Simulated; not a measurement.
# NaPdSn3, r2SCAN: a self-consistent calculation at fixed positions

Program: an electronic-structure code (development build), plane waves with its own PAW datasets. The cell is a known structure type with other elements put in, then strained and with its atoms displaced. It was generated, and needn't be a real material.

## Input

Lengths are in Å, energies in eV and positions fractional. Keys for the starting density, mixing and convergence are left out.

```yaml
crystal:
  lattice:
    - [-0.012677, 4.643, 0.003368]
    - [4.617731, -0.012677, 0.038828]
    - [2.257011, 2.311214, -5.425351]
  atoms:
    - { symbol: Na, position: [0.993737, 0.003126, 0.997251] }
    - { symbol: Pd, position: [0.658846, 0.645295, 0.706033] }
    - { symbol: Sn, position: [0.7467, 0.248764, 0.520504] }
    - { symbol: Sn, position: [0.240202, 0.73149, 0.511453] }
    - { symbol: Sn, position: [0.396591, 0.412865, 0.186745] }
kpoints:
  mp_grid: { grid: [4, 4, 4], shift: [0.5, 0.5, 0.5] }
magnetization:
  spin_polarized: false
scf:
  occupations: { method: cold, width: 0.0503 }
  lower_state_search: "off"
hamiltonian:
  pseudopotentials: { kind: paw }
  xc: r2scan
basis:
  ecutwfc: 500
```

## Result

- Free energy: -26590.8521 eV per cell, -5318.1704 eV per atom (its zero depends on the PAW datasets)
- Energy extrapolated to zero smearing: -26590.8525 eV per cell
- Valence electrons: 69
- k-points at the start of the run: 32
- Spin: not polarised

Electrons near each atom are the smooth valence density's integral over a sphere (radii in Å: Na 1.40, Pd 1.40, Sn 1.40). The spheres may overlap, only waves up to 11 Å⁻¹ are summed, and the values aren't ionic charges.

| Atom | Electrons |
|---|---|
| Na 1 | 8.19 |
| Pd 2 | 17.68 |
| Sn 3 | 12.42 |
| Sn 4 | 12.42 |
| Sn 5 | 12.35 |

Long-wave Fourier components of the smooth valence density, as its integral over the cell times exp(-iG·r), in electrons:

| h k l | d, Å | Re | Im |
|---|---|---|---|
| 0 0 1 | 5.446 | -14.8 | 6.89 |
| 0 1 0 | 4.277 | -11.4 | 5.82 |
| 1 0 0 | 4.273 | -8.27 | 6.18 |
| 1 0 1 | 4.269 | -12.1 | -5.16 |
| 0 1 1 | 4.226 | -7.82 | -5.61 |
| 1 -1 0 | 3.283 | 10.4 | 0.61 |
| 1 1 1 | 3.265 | 10.5 | -0.38 |
| 0 1 -1 | 2.877 | 18.6 | -3.79 |
| 1 0 -1 | 2.862 | 19.3 | -4.18 |
| 1 0 2 | 2.858 | 18.8 | 3.25 |
| 0 1 2 | 2.831 | 16.9 | 3.99 |
| 1 -1 1 | 2.825 | 23.4 | 2.74 |
| 1 1 0 | 2.816 | 20.8 | -1.54 |
| 1 -1 -1 | 2.798 | 19.9 | -1.48 |

This state isn't known to be the ground state.
